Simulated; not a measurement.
# Na4Te2C4, PBE: a self-consistent calculation at fixed positions

Program: an electronic-structure code (development build), plane waves with its own PAW datasets. The cell is strained, with displaced atoms. It was generated, and needn't be a real material.

## Input

Lengths are in Å, energies in eV and positions fractional. Keys for the starting density, mixing and convergence are left out.

```yaml
crystal:
  lattice:
    - [-0.013681, 5.955396, 5.784351]
    - [2.922948, -3.025779, 2.933407]
    - [2.871151, 2.993039, -2.914353]
  atoms:
    - { symbol: Na, position: [0.362236, 0.888177, 0.138752] }
    - { symbol: Na, position: [0.868129, 0.386483, 0.622384] }
    - { symbol: Na, position: [0.111636, 0.614136, 0.371559] }
    - { symbol: Na, position: [0.620341, 0.142722, 0.8862] }
    - { symbol: Te, position: [0.25113, 0.248085, 0.741391] }
    - { symbol: Te, position: [0.73553, 0.747392, 0.245214] }
    - { symbol: C, position: [0.430571, 0.430433, 0.571885] }
    - { symbol: C, position: [0.951774, 0.933547, 0.04513] }
    - { symbol: C, position: [0.046456, 0.066008, 0.947122] }
    - { symbol: C, position: [0.547667, 0.552956, 0.472665] }
kpoints:
  mp_grid: { grid: [2, 4, 4], shift: [0.0, 0.0, 0.5] }
magnetization:
  spin_polarized: false
scf:
  occupations: { method: fermi_dirac }
  lower_state_search: "off"
hamiltonian:
  pseudopotentials: { kind: paw }
  xc: pbe
basis:
  ecutwfc: 420
```

## Result

- Free energy: -20905.5442 eV per cell, -2090.5544 eV per atom (its zero depends on the PAW datasets)
- Energy extrapolated to zero smearing: -20905.5442 eV per cell
- Valence electrons: 84
- k-points at the start of the run: 16
- Spin: not polarised

Electrons near each atom are the smooth valence density's integral over a sphere (radii in Å: Na 1.40, Te 1.40, C 1.06). The spheres may overlap, only waves up to 11 Å⁻¹ are summed, and the values aren't ionic charges.

| Atom | Electrons |
|---|---|
| Na 1 | 8.21 |
| Na 2 | 8.19 |
| Na 3 | 8.19 |
| Na 4 | 8.20 |
| Te 5 | 14.31 |
| Te 6 | 14.13 |
| C 7 | 4.15 |
| C 8 | 4.24 |
| C 9 | 4.28 |
| C 10 | 4.02 |

Long-wave Fourier components of the smooth valence density, as its integral over the cell times exp(-iG·r), in electrons:

| h k l | d, Å | Re | Im |
|---|---|---|---|
| 1 0 0 | 8.299 | -0.69 | -0.36 |
| 0 1 0 | 4.795 | -1.03 | -1.33 |
| 0 0 1 | 4.740 | -0.27 | -0.03 |
| 0 1 -1 | 4.194 | -13.9 | 1.41 |
| 1 -1 0 | 4.186 | 6.69 | -2.45 |
| 2 0 0 | 4.149 | -14.0 | -1.32 |
| 1 0 1 | 4.141 | 6.33 | 0.84 |
| 1 1 0 | 4.118 | -15.2 | -0.89 |
| 1 0 -1 | 4.091 | -13.5 | 0.92 |
| 1 -1 1 | 3.788 | 1.05 | 1.05 |
| 1 1 -1 | 3.700 | 3.13 | -0.76 |
| 2 -1 0 | 3.168 | -1.72 | 0.22 |
| 2 0 1 | 3.144 | -2.06 | -1.22 |
| 2 1 0 | 3.108 | 0.66 | 0.76 |

This state isn't known to be the ground state.
